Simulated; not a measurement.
# Ca2H2Br2, PBE: a self-consistent calculation at fixed positions

Program: an electronic-structure code (development build), plane waves with its own PAW datasets. The cell is strained, with displaced atoms. It was generated, and needn't be a real material.

## Input

Lengths are in Å, energies in eV and positions fractional. Keys for the starting density, mixing and convergence are left out.

```yaml
crystal:
  lattice:
    - [3.946654, 0.068896, -0.034034]
    - [0.068896, 3.701493, -0.090643]
    - [-0.069788, -0.185867, 7.841407]
  atoms:
    - { symbol: Ca, position: [0.0086, 0.491143, 0.127961] }
    - { symbol: Ca, position: [0.483579, 0.986745, 0.863158] }
    - { symbol: H, position: [0.033555, 0.979031, 0.003691] }
    - { symbol: H, position: [0.475723, 0.461313, 0.982804] }
    - { symbol: Br, position: [0.078828, 0.469662, 0.679061] }
    - { symbol: Br, position: [0.514261, 0.955453, 0.337474] }
kpoints:
  mp_grid: { grid: [5, 5, 3], shift: [0.0, 0.0, 0.0] }
magnetization:
  spin_polarized: false
scf:
  occupations: { method: fermi_dirac, width: 0.0991 }
  lower_state_search: "off"
hamiltonian:
  pseudopotentials: { kind: paw }
  xc: pbe
basis:
  ecutwfc: 420
```

## Result

- Free energy: -9239.0011 eV per cell, -1539.8335 eV per atom (its zero depends on the PAW datasets)
- Energy extrapolated to zero smearing: -9239.0011 eV per cell
- Valence electrons: 36
- k-points at the start of the run: 38
- Spin: not polarised

Electrons near each atom are the smooth valence density's integral over a sphere (radii in Å: Ca 1.40, H 0.66, Br 1.40). The spheres may overlap, only waves up to 11 Å⁻¹ are summed, and the values aren't ionic charges.

| Atom | Electrons |
|---|---|
| Ca 1 | 8.50 |
| Ca 2 | 8.59 |
| H 3 | 0.72 |
| H 4 | 0.72 |
| Br 5 | 6.13 |
| Br 6 | 6.08 |

Long-wave Fourier components of the smooth valence density, as its integral over the cell times exp(-iG·r), in electrons:

| h k l | d, Å | Re | Im |
|---|---|---|---|
| 0 0 1 | 7.834 | 8.01 | 0.72 |
| 1 0 0 | 3.944 | -0.51 | -3.10 |
| 0 0 2 | 3.917 | -3.99 | 0.60 |
| 0 1 0 | 3.697 | -0.07 | 0.44 |
| 1 0 -1 | 3.546 | -1.43 | 2.81 |
| 1 0 1 | 3.500 | 2.96 | -3.69 |
| 0 1 -1 | 3.406 | -1.38 | -3.10 |
| 0 1 1 | 3.283 | 0.31 | 2.76 |
| 1 0 -2 | 2.802 | 1.21 | 15.2 |
| 1 0 2 | 2.757 | -0.44 | -13.9 |
| 0 1 -2 | 2.755 | 1.51 | -14.3 |
| 1 1 0 | 2.746 | -13.4 | -0.48 |
| 1 -1 0 | 2.651 | -12.2 | 2.29 |
| 1 1 -1 | 2.630 | -3.05 | -0.32 |

This state isn't known to be the ground state.
